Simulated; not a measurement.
# OH2, r2SCAN: a self-consistent calculation at fixed positions

Program: an electronic-structure code (development build), plane waves with its own PAW datasets. The system is an isolated atom, molecule or cluster in a periodic box.

## Input

Lengths are in Å, energies in eV and positions fractional. Keys for the starting density, mixing and convergence are left out.

```yaml
crystal:
  lattice:
    - [11.408853, 0.0, 0.0]
    - [0.0, 11.085408, 0.0]
    - [0.0, 0.0, 10.467642]
  atoms:
    - { symbol: O, position: [0.546568554, 0.537079697, 0.512552446] }
    - { symbol: H, position: [0.552766048, 0.460283158, 0.487447554] }
    - { symbol: H, position: [0.447233952, 0.539716842, 0.504019695] }
kpoints:
  mp_grid: { grid: [1, 1, 1], shift: [0.0, 0.0, 0.0] }
magnetization:
  spin_polarized: false
scf:
  occupations: { method: fixed }
  lower_state_search: "off"
hamiltonian:
  pseudopotentials: { kind: paw }
  xc: r2scan
basis:
  ecutwfc: 500
```

## Result

- Free energy: -599.6385 eV per cell, -199.8795 eV per atom (its zero depends on the PAW datasets)
- Valence electrons: 8
- k-points at the start of the run: 1
- Spin: not polarised

Electrons near each atom are the smooth valence density's integral over a sphere (radii in Å: O 0.95, H 0.66). The spheres may overlap, only waves up to 11 Å⁻¹ are summed, and the values aren't ionic charges.

| Atom | Electrons |
|---|---|
| O 1 | 5.90 |
| H 2 | 1.28 |
| H 3 | 0.72 |

Long-wave Fourier components of the smooth valence density, as its integral over the cell times exp(-iG·r), in electrons:

| h k l | d, Å | Re | Im |
|---|---|---|---|
| 1 0 0 | 11.409 | -7.45 | 1.84 |
| 0 1 0 | 11.085 | -7.56 | 1.49 |
| 0 0 1 | 10.468 | -7.70 | 0.47 |
| 1 1 0 | 7.950 | 6.72 | -3.13 |
| 1 -1 0 | 7.950 | 7.38 | -0.35 |
| 1 0 1 | 7.713 | 7.06 | -2.21 |
| 1 0 -1 | 7.713 | 7.29 | -1.34 |
| 0 1 1 | 7.611 | 7.17 | -1.88 |
| 0 1 -1 | 7.611 | 7.40 | -0.99 |
| 1 1 1 | 6.331 | -6.26 | 3.40 |
| 1 1 -1 | 6.331 | -6.69 | 2.63 |
| 1 -1 1 | 6.331 | -7.10 | 0.79 |
| 1 -1 -1 | 6.331 | -7.11 | -0.10 |
| 2 0 0 | 5.704 | 5.99 | -3.27 |

This state isn't known to be the ground state.
